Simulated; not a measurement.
# ScAu, PBEsol: a self-consistent calculation at fixed positions

Program: an electronic-structure code (development build), plane waves with its own PAW datasets. The cell matches entry 1510291 of the Crystallography Open Database, at 0.971 times its volume per atom.

## Input

Lengths are in Å, energies in eV and positions fractional. Keys for the starting density, mixing and convergence are left out.

```yaml
crystal:
  lattice:
    - [3.336556, 0.0, 0.0]
    - [0.0, 3.336556, 0.0]
    - [0.0, 0.0, 3.336556]
  atoms:
    - { symbol: Sc, position: [0.5, 0.5, 0.5] }
    - { symbol: Au, position: [0.0, 0.0, 0.0] }
kpoints:
  mp_grid: { grid: [5, 5, 5], shift: [0.0, 0.0, 0.0] }
magnetization:
  spin_polarized: false
scf:
  occupations: { method: fermi_dirac, width: 0.0474 }
  lower_state_search: "off"
hamiltonian:
  pseudopotentials: { kind: paw }
  xc: pbesol
basis:
  ecutwfc: 420
```

## Result

- Free energy: -15120.1408 eV per cell, -7560.0704 eV per atom (its zero depends on the PAW datasets)
- Energy extrapolated to zero smearing: -15120.1353 eV per cell
- Valence electrons: 30
- k-points at the start of the run: 10
- Spin: not polarised

Electrons near each atom are the smooth valence density's integral over a sphere (radii in Å: Sc 1.40, Au 1.40). The spheres may overlap, only waves up to 11 Å⁻¹ are summed, and the values aren't ionic charges.

| Atom | Electrons |
|---|---|
| Sc 1 | 9.59 |
| Au 2 | 17.98 |

Long-wave Fourier components of the smooth valence density, as its integral over the cell times exp(-iG·r), in electrons:

| h k l | d, Å | Re | Im |
|---|---|---|---|
| 0 0 1 | 3.337 | 5.93 | 0.00 |
| 0 1 0 | 3.337 | 5.93 | 0.00 |
| 1 0 0 | 3.337 | 5.93 | 0.00 |
| 0 1 1 | 2.359 | 13.9 | 0.00 |
| 0 1 -1 | 2.359 | 13.9 | 0.00 |
| 1 0 1 | 2.359 | 13.9 | 0.00 |
| 1 0 -1 | 2.359 | 13.9 | 0.00 |
| 1 1 0 | 2.359 | 13.9 | 0.00 |
| 1 -1 0 | 2.359 | 13.9 | 0.00 |
| 1 1 1 | 1.926 | 2.60 | 0.00 |
| 1 1 -1 | 1.926 | 2.60 | 0.00 |
| 1 -1 1 | 1.926 | 2.60 | 0.00 |
| 1 -1 -1 | 1.926 | 2.60 | 0.00 |
| 0 0 2 | 1.668 | 7.87 | 0.00 |

This state isn't known to be the ground state.
